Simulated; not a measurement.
# In3, r2SCAN: a self-consistent calculation at fixed positions

Program: an electronic-structure code (development build), plane waves with its own PAW datasets. The cell is a crystal's, with a point defect. It was generated, and needn't be a real material.

## Input

Lengths are in Å, energies in eV and positions fractional. Keys for the starting density, mixing and convergence are left out.

```yaml
crystal:
  lattice:
    - [4.474468, 0.061309, 0.009612]
    - [0.061309, 4.483933, -0.064203]
    - [0.009612, -0.064203, 4.382366]
  atoms:
    - { symbol: In, position: [0.0033, 0.509834, 0.42731] }
    - { symbol: In, position: [0.579301, 0.989751, 0.496098] }
    - { symbol: In, position: [0.565535, 0.509905, 0.958403] }
kpoints:
  mp_grid: { grid: [4, 4, 4], shift: [0.0, 0.0, 0.5] }
magnetization:
  spin_polarized: false
scf:
  occupations: { method: fermi_dirac }
  lower_state_search: "off"
hamiltonian:
  pseudopotentials: { kind: paw }
  xc: r2scan
basis:
  ecutwfc: 500
```

## Result

- Free energy: -16834.9521 eV per cell, -5611.6507 eV per atom (its zero depends on the PAW datasets)
- Energy extrapolated to zero smearing: -16834.9270 eV per cell
- Valence electrons: 39
- k-points at the start of the run: 32
- Spin: not polarised

Electrons near each atom are the smooth valence density's integral over a sphere (radii in Å: In 1.40). The spheres may overlap, only waves up to 11 Å⁻¹ are summed, and the values aren't ionic charges.

| Atom | Electrons |
|---|---|
| In 1 | 11.44 |
| In 2 | 11.43 |
| In 3 | 11.43 |

Long-wave Fourier components of the smooth valence density, as its integral over the cell times exp(-iG·r), in electrons:

| h k l | d, Å | Re | Im |
|---|---|---|---|
| 0 1 0 | 4.481 | -9.85 | 1.86 |
| 1 0 0 | 4.473 | -7.83 | 8.45 |
| 0 0 1 | 4.381 | -9.05 | -2.01 |
| 1 1 0 | 3.210 | -8.11 | 0.34 |
| 0 1 -1 | 3.179 | -8.51 | -1.75 |
| 1 0 1 | 3.138 | -7.83 | -5.74 |
| 1 -1 0 | 3.123 | -7.04 | 1.14 |
| 1 0 -1 | 3.122 | -6.24 | 4.53 |
| 0 1 1 | 3.088 | -8.10 | 0.77 |
| 1 1 -1 | 2.611 | 16.5 | -10.7 |
| 1 -1 1 | 2.572 | 17.7 | -0.81 |
| 1 1 1 | 2.568 | 18.3 | -1.60 |
| 1 -1 -1 | 2.515 | 16.2 | -9.70 |
| 0 2 0 | 2.241 | 16.4 | -0.67 |

This state isn't known to be the ground state.
